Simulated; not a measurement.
# AlCu2Mn, a composed functional: a self-consistent calculation at fixed positions

Program: an electronic-structure code (development build), plane waves with its own PAW datasets. The cell is strained, with displaced atoms. It was generated, and needn't be a real material.

## Input

Lengths are in Å, energies in eV and positions fractional. Keys for the starting density, mixing and convergence are left out.

```yaml
crystal:
  lattice:
    - [0.148169, 2.810876, 2.953599]
    - [3.130164, 0.002308, 3.099459]
    - [3.165021, 2.991593, -0.032549]
  atoms:
    - { symbol: Al, position: [0.022381, 0.981698, 0.020965] }
    - { symbol: Cu, position: [0.271666, 0.234613, 0.260846], spin: 1.0 }
    - { symbol: Cu, position: [0.746938, 0.741647, 0.768764], spin: 1.0 }
    - { symbol: Mn, position: [0.524892, 0.49676, 0.522163], spin: 4.5 }
kpoints:
  mp_grid: { grid: [3, 3, 3], shift: [0, 0, 0] }
magnetization:
  spin_polarized: true
scf:
  occupations: { method: fermi_dirac, width: 0.0114 }
  lower_state_search: full
hamiltonian:
  pseudopotentials: { kind: paw }
  xc: { preset: r2scan0, exx: 0.206 }
basis:
  ecutwfc: 500
```

## Result

The hybrid ran on the mesh above. Its free energy and density were then corrected to a 6×5×5 mesh, by adding the change that an r2SCAN run showed between the two meshes.

- Free energy: -17702.7047 eV per cell, -4425.6762 eV per atom (its zero depends on the PAW datasets)
- Valence electrons: 56
- Spin: collinear
- Total spin moment of the cell: about 4.1 μB

Electrons near each atom are the smooth valence density's integral over a sphere (radii in Å: Al 1.40, Cu 1.40, Mn 1.40). The spheres may overlap, only waves up to 11 Å⁻¹ are summed, and the values aren't ionic charges. The spin moments are the program's own, from other spheres that don't overlap.

| Atom | Electrons | Spin moment, μB |
|---|---|---|
| Al 1 | 2.24 | -0.04 |
| Cu 2 | 18.81 | 0.04 |
| Cu 3 | 18.81 | 0.04 |
| Mn 4 | 14.25 | 4.13 |

Long-wave Fourier components of the smooth valence density, as its integral over the cell times exp(-iG·r), in electrons:

| h k l | d, Å | Re | Im |
|---|---|---|---|
| 0 0 1 | 3.566 | -9.55 | 1.38 |
| 1 1 1 | 3.505 | -9.00 | 2.86 |
| 0 1 0 | 3.504 | -9.69 | -0.07 |
| 1 0 0 | 3.283 | -12.4 | 1.73 |
| 0 1 1 | 3.067 | -18.6 | -0.71 |
| 1 1 0 | 3.037 | -18.5 | -1.92 |
| 1 0 1 | 2.892 | -18.3 | 1.26 |
| 1 2 1 | 2.202 | 32.4 | -2.12 |
| 1 1 2 | 2.174 | 31.2 | -7.34 |
| 0 1 -1 | 2.162 | 31.7 | 5.29 |
| 1 0 -1 | 2.116 | 31.4 | 0.69 |
| 1 -1 0 | 2.041 | 30.2 | -4.36 |
| 2 1 1 | 2.033 | 29.5 | -6.23 |
| 1 2 2 | 1.881 | -6.34 | 2.71 |

This state isn't known to be the ground state.
